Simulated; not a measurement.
# CInMn3, a composed functional: a self-consistent calculation at fixed positions

Program: an electronic-structure code (development build), plane waves with its own PAW datasets. The cell matches entry 1540207 of the Crystallography Open Database, at 0.978 times its volume per atom.

## Input

Lengths are in Å, energies in eV and positions fractional. Keys for the starting density, mixing and convergence are left out.

```yaml
crystal:
  lattice:
    - [3.96226327, 0.0, 0.0]
    - [0.0, 3.96226327, 0.0]
    - [0.0, 0.0, 3.96226327]
  atoms:
    - { symbol: C, position: [0.0, 0.0, 0.0] }
    - { symbol: In, position: [0.5, 0.5, 0.5] }
    - { symbol: Mn, position: [0.0, 0.5, 0.5] }
    - { symbol: Mn, position: [0.5, 0.0, 0.5] }
    - { symbol: Mn, position: [0.5, 0.5, 0.0] }
kpoints:
  mp_grid: { grid: [5, 5, 5], shift: [0.0, 0.0, 0.0] }
magnetization:
  spin_polarized: false
scf:
  occupations: { method: fermi_dirac }
  lower_state_search: "off"
hamiltonian:
  pseudopotentials: { kind: paw }
  xc:
    exchange: { pbe: { weight: 1.0, kappa: 0.83, mu: 0.1792 } }
    correlation: lda
basis:
  ecutwfc: 420
```

## Result

- Free energy: -17582.4564 eV per cell, -3516.4913 eV per atom (its zero depends on the PAW datasets)
- Energy extrapolated to zero smearing: -17582.2681 eV per cell
- Valence electrons: 62
- k-points at the start of the run: 10
- Spin: not polarised

Electrons near each atom are the smooth valence density's integral over a sphere (radii in Å: C 1.06, In 1.40, Mn 1.40). The spheres may overlap, only waves up to 11 Å⁻¹ are summed, and the values aren't ionic charges.

| Atom | Electrons |
|---|---|
| C 1 | 3.14 |
| In 2 | 14.92 |
| Mn 3 | 15.72 |
| Mn 4 | 15.72 |
| Mn 5 | 15.72 |

Long-wave Fourier components of the smooth valence density, as its integral over the cell times exp(-iG·r), in electrons:

| h k l | d, Å | Re | Im |
|---|---|---|---|
| 0 0 1 | 3.962 | -18.5 | 0.00 |
| 0 1 0 | 3.962 | -18.5 | 0.00 |
| 1 0 0 | 3.962 | -18.5 | 0.00 |
| 0 1 1 | 2.802 | -0.81 | 0.00 |
| 0 1 -1 | 2.802 | -0.81 | 0.00 |
| 1 0 1 | 2.802 | -0.81 | 0.00 |
| 1 0 -1 | 2.802 | -0.81 | 0.00 |
| 1 1 0 | 2.802 | -0.81 | 0.00 |
| 1 -1 0 | 2.802 | -0.81 | 0.00 |
| 1 1 1 | 2.288 | 21.6 | 0.00 |
| 1 1 -1 | 2.288 | 21.6 | 0.00 |
| 1 -1 1 | 2.288 | 21.6 | 0.00 |
| 1 -1 -1 | 2.288 | 21.6 | 0.00 |
| 0 0 2 | 1.981 | 28.1 | 0.00 |

This state isn't known to be the ground state.
